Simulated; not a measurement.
# Ge6Y2Bi2IO4Lu, a composed functional: a self-consistent calculation at fixed positions

Program: an electronic-structure code (development build), plane waves with its own PAW datasets. The cell is a stack of two films. It was generated, and needn't be a real material.

## Input

Lengths are in Å, energies in eV and positions fractional. Keys for the starting density, mixing and convergence are left out.

```yaml
crystal:
  lattice:
    - [4.15394, -0.017545, -0.001024]
    - [0.017545, -4.156768, 0.018893]
    - [-0.004622, -0.085258, 18.70244]
  atoms:
    - { symbol: Ge, position: [0.532049, 0.210046, 0.186559] }
    - { symbol: Ge, position: [0.536067, 0.216767, 0.447217] }
    - { symbol: Ge, position: [0.557303, 0.738292, 0.067262] }
    - { symbol: Ge, position: [0.567634, 0.7263, 0.319463] }
    - { symbol: Ge, position: [0.056292, 0.232073, 0.063763] }
    - { symbol: Ge, position: [0.041227, 0.264224, 0.319709] }
    - { symbol: "Y", position: [0.055382, 0.728087, 0.193087] }
    - { symbol: "Y", position: [0.029781, 0.71538, 0.447768] }
    - { symbol: Bi, position: [0.634911, 0.738506, 0.687312] }
    - { symbol: Bi, position: [0.634316, 0.743276, 0.924712] }
    - { symbol: I, position: [0.107681, 0.252549, 0.568849] }
    - { symbol: O, position: [0.11346, 0.738982, 0.742727] }
    - { symbol: O, position: [0.621411, 0.219412, 0.73976] }
    - { symbol: O, position: [0.107556, 0.739401, 0.870756] }
    - { symbol: O, position: [0.617737, 0.236442, 0.873493] }
    - { symbol: Lu, position: [0.123524, 0.233561, 0.807051] }
kpoints:
  mp_grid: { grid: [4, 4, 1], shift: [0.0, 0.5, 0.5] }
magnetization:
  spin_polarized: false
scf:
  occupations: { method: cold, width: 0.0122 }
  lower_state_search: "off"
hamiltonian:
  pseudopotentials: { kind: paw }
  xc: { exchange: slater, correlation: vwn5 }
basis:
  ecutwfc: 420
```

## Result

- Free energy: -81039.1926 eV per cell, -5064.9495 eV per atom (its zero depends on the PAW datasets)
- Energy extrapolated to zero smearing: -81039.1924 eV per cell
- Valence electrons: 202
- k-points at the start of the run: 8
- Spin: not polarised

Electrons near each atom are the smooth valence density's integral over a sphere (radii in Å: Ge 1.40, Y 1.40, Bi 1.40, I 1.40, O 0.95, Lu 1.40). The spheres may overlap, only waves up to 11 Å⁻¹ are summed, and the values aren't ionic charges.

| Atom | Electrons |
|---|---|
| Ge 1 | 12.89 |
| Ge 2 | 12.91 |
| Ge 3 | 12.84 |
| Ge 4 | 12.81 |
| Ge 5 | 12.68 |
| Ge 6 | 12.82 |
| Y 7 | 9.00 |
| Y 8 | 8.96 |
| Bi 9 | 12.69 |
| Bi 10 | 12.79 |
| I 11 | 15.13 |
| O 12 | 5.60 |
| O 13 | 5.60 |
| O 14 | 5.61 |
| O 15 | 5.60 |
| Lu 16 | 22.83 |

Long-wave Fourier components of the smooth valence density, as its integral over the cell times exp(-iG·r), in electrons:

| h k l | d, Å | Re | Im |
|---|---|---|---|
| 0 0 1 | 18.702 | 8.07 | 3.96 |
| 0 0 2 | 9.351 | -18.7 | 14.5 |
| 0 0 3 | 6.234 | -15.5 | -18.9 |
| 0 0 4 | 4.676 | -3.42 | -18.9 |
| 0 1 0 | 4.157 | 1.77 | -19.9 |
| 1 0 0 | 4.154 | 3.12 | -3.22 |
| 0 1 1 | 4.065 | 7.42 | 13.7 |
| 1 0 -1 | 4.056 | -12.8 | -9.08 |
| 1 0 1 | 4.054 | 2.07 | 17.7 |
| 0 1 -1 | 4.050 | -2.70 | 9.66 |
| 0 1 2 | 3.811 | 1.55 | 2.69 |
| 1 0 -2 | 3.797 | -5.01 | 1.03 |
| 1 0 2 | 3.795 | -3.93 | 7.76 |
| 0 1 -2 | 3.785 | -2.71 | 5.62 |

This state isn't known to be the ground state.
